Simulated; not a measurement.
# Pt4Mn12, PBE: a self-consistent calculation at fixed positions

Program: an electronic-structure code (development build), plane waves with its own PAW datasets. The cell is strained, with displaced atoms. It was generated, and needn't be a real material.

## Input

Lengths are in Å, energies in eV and positions fractional. Keys for the starting density, mixing and convergence are left out.

```yaml
crystal:
  lattice:
    - [3.851228, 4.101229, -3.811779]
    - [-3.701739, 3.992689, 3.852728]
    - [3.79297, 0.095219, 3.84874]
  atoms:
    - { symbol: Pt, position: [0.024982, 0.980723, 0.976088] }
    - { symbol: Pt, position: [0.525026, 0.49647, 0.993691] }
    - { symbol: Pt, position: [0.702879, 0.257001, 0.514834] }
    - { symbol: Pt, position: [0.19299, 0.743945, 0.481224] }
    - { symbol: Mn, position: [0.376379, 0.125054, 0.756309] }
    - { symbol: Mn, position: [0.849215, 0.559891, 0.759144] }
    - { symbol: Mn, position: [0.128927, 0.397529, 0.277163] }
    - { symbol: Mn, position: [0.577849, 0.886458, 0.25899] }
    - { symbol: Mn, position: [0.981914, 0.958216, 0.502828] }
    - { symbol: Mn, position: [0.54247, 0.494915, 0.516817] }
    - { symbol: Mn, position: [0.742288, 0.249271, 0.994634] }
    - { symbol: Mn, position: [0.277411, 0.762825, 0.024868] }
    - { symbol: Mn, position: [0.355057, 0.103055, 0.23425] }
    - { symbol: Mn, position: [0.892236, 0.683076, 0.198538] }
    - { symbol: Mn, position: [0.162096, 0.365395, 0.729665] }
    - { symbol: Mn, position: [0.608632, 0.861787, 0.758537] }
kpoints:
  mp_grid: { grid: [3, 3, 4], shift: [0.5, 0.0, 0.5] }
magnetization:
  spin_polarized: false
scf:
  occupations: { method: fermi_dirac }
  lower_state_search: "off"
hamiltonian:
  pseudopotentials: { kind: paw }
  xc: pbe
basis:
  ecutwfc: 420
```

## Result

- Free energy: -96869.4176 eV per cell, -6054.3386 eV per atom (its zero depends on the PAW datasets)
- Energy extrapolated to zero smearing: -96868.8831 eV per cell
- Valence electrons: 252
- k-points at the start of the run: 18
- Spin: not polarised

Electrons near each atom are the smooth valence density's integral over a sphere (radii in Å: Pt 1.40, Mn 1.40). The spheres may overlap, only waves up to 11 Å⁻¹ are summed, and the values aren't ionic charges.

| Atom | Electrons |
|---|---|
| Pt 1 | 17.13 |
| Pt 2 | 17.09 |
| Pt 3 | 17.23 |
| Pt 4 | 17.16 |
| Mn 5 | 14.67 |
| Mn 6 | 14.84 |
| Mn 7 | 14.29 |
| Mn 8 | 14.50 |
| Mn 9 | 14.61 |
| Mn 10 | 14.91 |
| Mn 11 | 14.53 |
| Mn 12 | 14.73 |
| Mn 13 | 14.62 |
| Mn 14 | 14.85 |
| Mn 15 | 14.36 |
| Mn 16 | 14.37 |

Long-wave Fourier components of the smooth valence density, as the integral over the cell of the density times exp(-iG·r), in electrons:

| h k l | d, Å | Re | Im |
|---|---|---|---|
| 1 0 0 | 6.528 | -7.30 | -1.56 |
| 0 1 0 | 6.404 | 0.73 | 5.19 |
| 0 0 1 | 5.401 | 2.76 | 3.35 |
| 1 -1 0 | 5.379 | -2.74 | -22.7 |
| 0 1 1 | 4.205 | 16.9 | -3.62 |
| 1 0 1 | 4.200 | -13.1 | -3.94 |
| 1 0 -1 | 4.124 | 5.38 | 4.05 |
| 0 1 -1 | 4.057 | -8.85 | 10.7 |
| 1 1 0 | 4.045 | 6.78 | 0.55 |
| 1 -1 -1 | 3.840 | 2.80 | -9.76 |
| 1 -1 1 | 3.783 | 5.32 | 7.53 |
| 2 -1 0 | 3.303 | 14.1 | -4.72 |
| 1 1 1 | 3.292 | 7.34 | -11.1 |
| 2 0 0 | 3.264 | 1.86 | -19.7 |

This state isn't known to be the ground state. Spin polarisation was switched off, and a magnetic state may lie much lower.
